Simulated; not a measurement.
# RhRuO2, a composed functional: a self-consistent calculation at fixed positions

Program: an electronic-structure code (development build), plane waves with its own PAW datasets. The cell is a known structure type with other elements put in, at an estimated volume. It was generated, and needn't be a real material.

## Input

Lengths are in Å, energies in eV and positions fractional. Keys for the starting density, mixing and convergence are left out.

```yaml
crystal:
  lattice:
    - [1.440673, 2.495316, 0.0]
    - [-1.440673, 2.495316, 0.0]
    - [0.0, -1.663544, 6.03614]
  atoms:
    - { symbol: Rh, position: [0.0, 0.0, 0.0], spin: 1.0 }
    - { symbol: Ru, position: [0.5, 0.5, 0.5], spin: 2.0 }
    - { symbol: O, position: [0.11215, 0.11215, 0.33645], spin: 0.0 }
    - { symbol: O, position: [0.88785, 0.88785, 0.66355], spin: 0.0 }
kpoints:
  mp_grid: { grid: [4, 4, 2], shift: [0, 0, 0] }
magnetization:
  spin_polarized: true
scf:
  occupations: { method: fermi_dirac }
hamiltonian:
  pseudopotentials: { kind: paw }
  xc: { preset: r2scan0, exx: 0.09 }
basis:
  ecutwfc: 500
```

## Result

The hybrid ran on the mesh above. Its free energy and density were then corrected to a 7×7×3 mesh, by adding the change that an r2SCAN run showed between the two meshes.

- Free energy: -13438.4768 eV per cell, -3359.6192 eV per atom (its zero depends on the PAW datasets)
- Valence electrons: 45
- Spin: collinear
- Total spin moment of the cell: about 1.3 μB

Electrons near each atom are the smooth valence density's integral over a sphere (radii in Å: Rh 1.40, Ru 1.40, O 0.95). The spheres may overlap, only waves up to 11 Å⁻¹ are summed, and the values aren't ionic charges. The spin moments are the program's own, from other spheres that don't overlap.

| Atom | Electrons | Spin moment, μB |
|---|---|---|
| Rh 1 | 16.24 | 0.12 |
| Ru 2 | 16.40 | 0.80 |
| O 3 | 5.93 | 0.12 |
| O 4 | 5.93 | 0.12 |

Long-wave Fourier components of the smooth valence density, as its integral over the cell times exp(-iG·r), in electrons:

| h k l | d, Å | Re | Im |
|---|---|---|---|
| 0 0 1 | 6.036 | -4.53 | 0.00 |
| 0 0 2 | 3.018 | 16.3 | 0.00 |
| 1 0 0 | 2.472 | 6.75 | 0.00 |
| 0 1 0 | 2.472 | 6.73 | 0.00 |
| 1 1 -1 | 2.472 | 6.76 | 0.00 |
| 0 1 -1 | 2.406 | 17.4 | 0.00 |
| 1 0 -1 | 2.406 | 17.3 | 0.00 |
| 1 1 0 | 2.406 | 17.3 | 0.00 |
| 1 0 1 | 2.185 | 7.87 | 0.00 |
| 0 1 1 | 2.185 | 7.85 | 0.00 |
| 1 1 -2 | 2.185 | 7.89 | 0.00 |
| 0 1 -2 | 2.055 | -5.02 | 0.00 |
| 1 0 -2 | 2.055 | -4.88 | 0.00 |
| 1 1 1 | 2.055 | -4.86 | 0.00 |

This state isn't known to be the ground state.
